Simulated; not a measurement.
# Ag4In2Li2, a composed functional: a self-consistent calculation at fixed positions

Program: an electronic-structure code (development build), plane waves with its own PAW datasets. The cell is strained, with displaced atoms. It was generated, and needn't be a real material.

## Input

Lengths are in Å, energies in eV and positions fractional. Keys for the starting density, mixing and convergence are left out.

```yaml
crystal:
  lattice:
    - [-3.323443, -0.027418, 3.286549]
    - [3.337936, 0.016377, 3.301043]
    - [0.043795, 6.521263, -0.011041]
  atoms:
    - { symbol: Ag, position: [0.986774, 0.492519, 0.229716] }
    - { symbol: Ag, position: [0.500722, 0.987605, 0.754597] }
    - { symbol: Ag, position: [0.032853, 0.497006, 0.76233] }
    - { symbol: Ag, position: [0.500999, 0.990705, 0.239282] }
    - { symbol: In, position: [0.988065, 0.981752, 0.998052] }
    - { symbol: In, position: [0.48753, 0.451559, 0.501871] }
    - { symbol: Li, position: [0.012856, 0.9878, 0.51426] }
    - { symbol: Li, position: [0.508917, 0.485908, 0.994088] }
kpoints:
  mp_grid: { grid: [4, 4, 3], shift: [0.0, 0.5, 0.0] }
magnetization:
  spin_polarized: false
scf:
  occupations: { method: fermi_dirac, width: 0.0517 }
  lower_state_search: "off"
hamiltonian:
  pseudopotentials: { kind: paw }
  xc: { exchange: { rpw86: 0.23, pbe: 0.77 }, correlation: pbesol }
basis:
  ecutwfc: 420
```

## Result

- Free energy: -42088.9185 eV per cell, -5261.1148 eV per atom (its zero depends on the PAW datasets)
- Energy extrapolated to zero smearing: -42088.8987 eV per cell
- Valence electrons: 108
- k-points at the start of the run: 24
- Spin: not polarised

Electrons near each atom are the smooth valence density's integral over a sphere (radii in Å: Ag 1.40, In 1.40, Li 1.40). The spheres may overlap, only waves up to 11 Å⁻¹ are summed, and the values aren't ionic charges.

| Atom | Electrons |
|---|---|
| Ag 1 | 18.09 |
| Ag 2 | 18.12 |
| Ag 3 | 18.12 |
| Ag 4 | 18.09 |
| In 5 | 11.61 |
| In 6 | 11.54 |
| Li 7 | 2.68 |
| Li 8 | 2.78 |

Long-wave Fourier components of the smooth valence density, as the integral over the cell of the density times exp(-iG·r), in electrons:

| h k l | d, Å | Re | Im |
|---|---|---|---|
| 0 0 1 | 6.521 | 5.21 | 0.72 |
| 0 1 0 | 4.694 | 0.33 | -0.79 |
| 1 0 0 | 4.673 | -0.40 | -1.86 |
| 0 1 1 | 3.822 | 11.2 | 3.42 |
| 1 0 -1 | 3.820 | 11.2 | 1.70 |
| 0 1 -1 | 3.797 | 12.5 | 3.33 |
| 1 0 1 | 3.778 | 19.5 | 1.50 |
| 1 -1 0 | 3.330 | -33.6 | 1.75 |
| 1 1 0 | 3.294 | -33.9 | 3.75 |
| 0 0 2 | 3.260 | -32.7 | -2.54 |
| 1 -1 -1 | 2.982 | -0.12 | 1.00 |
| 1 -1 1 | 2.950 | -6.92 | 2.29 |
| 1 1 -1 | 2.944 | 0.43 | -1.85 |
| 1 1 1 | 2.936 | -7.00 | -0.94 |

This state isn't known to be the ground state.
